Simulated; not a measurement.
# CaTiO3, BLYP: a self-consistent calculation at fixed positions

Program: an electronic-structure code (development build), plane waves with its own PAW datasets. The cell is strained, with displaced atoms. It was generated, and needn't be a real material.

## Input

Lengths are in Å, energies in eV and positions fractional. Keys for the starting density, mixing and convergence are left out.

```yaml
crystal:
  lattice:
    - [3.807382, 0.005451, -0.008482]
    - [0.005451, 3.76357, 0.114269]
    - [-0.008482, 0.114269, 3.684898]
  atoms:
    - { symbol: Ca, position: [0.003035, 0.001816, 0.002132] }
    - { symbol: Ti, position: [0.509342, 0.49594, 0.506269] }
    - { symbol: O, position: [0.50575, 0.507662, 0.980766] }
    - { symbol: O, position: [0.99751, 0.500409, 0.509563] }
    - { symbol: O, position: [0.496959, 0.013234, 0.492656] }
kpoints:
  mp_grid: { grid: [5, 5, 5], shift: [0.0, 0.5, 0.5] }
magnetization:
  spin_polarized: false
scf:
  occupations: { method: fermi_dirac }
  lower_state_search: "off"
hamiltonian:
  pseudopotentials: { kind: paw }
  xc: blyp
basis:
  ecutwfc: 420
```

## Result

- Free energy: -6044.4470 eV per cell, -1208.8894 eV per atom (its zero depends on the PAW datasets)
- Energy extrapolated to zero smearing: -6044.4470 eV per cell
- Valence electrons: 40
- k-points at the start of the run: 63
- Spin: not polarised

Electrons near each atom are the smooth valence density's integral over a sphere (radii in Å: Ca 1.40, Ti 1.40, O 0.95). The spheres may overlap, only waves up to 11 Å⁻¹ are summed, and the values aren't ionic charges.

| Atom | Electrons |
|---|---|
| Ca 1 | 8.44 |
| Ti 2 | 13.02 |
| O 3 | 5.87 |
| O 4 | 5.82 |
| O 5 | 5.83 |

Long-wave Fourier components of the smooth valence density, as the integral over the cell of the density times exp(-iG·r), in electrons:

| h k l | d, Å | Re | Im |
|---|---|---|---|
| 1 0 0 | 3.807 | -6.87 | 0.54 |
| 0 1 0 | 3.758 | -6.87 | -0.46 |
| 0 0 1 | 3.680 | -6.83 | 0.93 |
| 0 1 1 | 2.714 | 7.52 | -0.64 |
| 1 1 0 | 2.679 | 7.41 | -0.51 |
| 1 -1 0 | 2.671 | 7.41 | -1.07 |
| 1 0 -1 | 2.652 | 7.41 | 0.08 |
| 1 0 1 | 2.640 | 7.30 | -0.71 |
| 0 1 -1 | 2.552 | 7.15 | 1.87 |
| 1 -1 -1 | 2.211 | 9.18 | 0.36 |
| 1 1 1 | 2.209 | 9.21 | 0.12 |
| 1 1 -1 | 2.125 | 8.63 | -0.91 |
| 1 -1 1 | 2.115 | 8.64 | 1.37 |
| 2 0 0 | 1.904 | 16.4 | -0.65 |

This state isn't known to be the ground state.
